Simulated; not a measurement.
# AlAu5, r2SCAN: a self-consistent calculation at fixed positions

Program: an electronic-structure code (development build), plane waves with its own PAW datasets. The cell is a known structure type with other elements put in, at an estimated volume. It was generated, and needn't be a real material.

## Input

Lengths are in Å, energies in eV and positions fractional. Keys for the starting density, mixing and convergence are left out.

```yaml
crystal:
  lattice:
    - [5.315104, 0.0, 0.0]
    - [-2.657552, 4.603019, 0.0]
    - [0.0, 0.0, 4.271972]
  atoms:
    - { symbol: Al, position: [0.0, 0.0, 0.0] }
    - { symbol: Au, position: [0.3333, 0.6667, 0.0] }
    - { symbol: Au, position: [0.6666, 0.3333, 0.0] }
    - { symbol: Au, position: [0.5, 0.0, 0.5] }
    - { symbol: Au, position: [0.5, 0.5, 0.5] }
    - { symbol: Au, position: [0.0, 0.5, 0.5] }
kpoints:
  mp_grid: { grid: [4, 4, 4], shift: [0.0, 0.0, 0.0] }
magnetization:
  spin_polarized: false
scf:
  occupations: { method: fermi_dirac, width: 0.0101 }
  lower_state_search: "off"
hamiltonian:
  pseudopotentials: { kind: paw }
  xc: r2scan
basis:
  ecutwfc: 500
```

## Result

- Free energy: -66355.4314 eV per cell, -11059.2386 eV per atom (its zero depends on the PAW datasets)
- Energy extrapolated to zero smearing: -66355.4294 eV per cell
- Valence electrons: 98
- k-points at the start of the run: 21
- Spin: not polarised

Electrons near each atom are the smooth valence density's integral over a sphere (radii in Å: Al 1.40, Au 1.40). The spheres may overlap, only waves up to 11 Å⁻¹ are summed, and the values aren't ionic charges.

| Atom | Electrons |
|---|---|
| Al 1 | 1.61 |
| Au 2 | 18.19 |
| Au 3 | 18.19 |
| Au 4 | 18.25 |
| Au 5 | 18.24 |
| Au 6 | 18.24 |

Long-wave Fourier components of the smooth valence density, as its integral over the cell times exp(-iG·r), in electrons:

| h k l | d, Å | Re | Im |
|---|---|---|---|
| 0 1 0 | 4.603 | -29.2 | 0.00 |
| 1 0 0 | 4.603 | -29.2 | 0.00 |
| 1 -1 0 | 4.603 | -29.2 | 0.00 |
| 0 0 1 | 4.272 | -13.6 | 0.00 |
| 0 1 1 | 3.131 | 0.49 | 0.00 |
| 0 1 -1 | 3.131 | 0.49 | 0.00 |
| 1 0 1 | 3.131 | 0.48 | 0.00 |
| 1 0 -1 | 3.131 | 0.48 | 0.00 |
| 1 -1 1 | 3.131 | 0.48 | 0.00 |
| 1 -1 -1 | 3.131 | 0.48 | 0.00 |
| 1 1 0 | 2.658 | 10.5 | 0.01 |
| 1 -2 0 | 2.658 | 10.5 | 0.01 |
| 2 -1 0 | 2.658 | 10.5 | 0.01 |
| 0 2 0 | 2.301 | 17.4 | 0.00 |

This state isn't known to be the ground state.
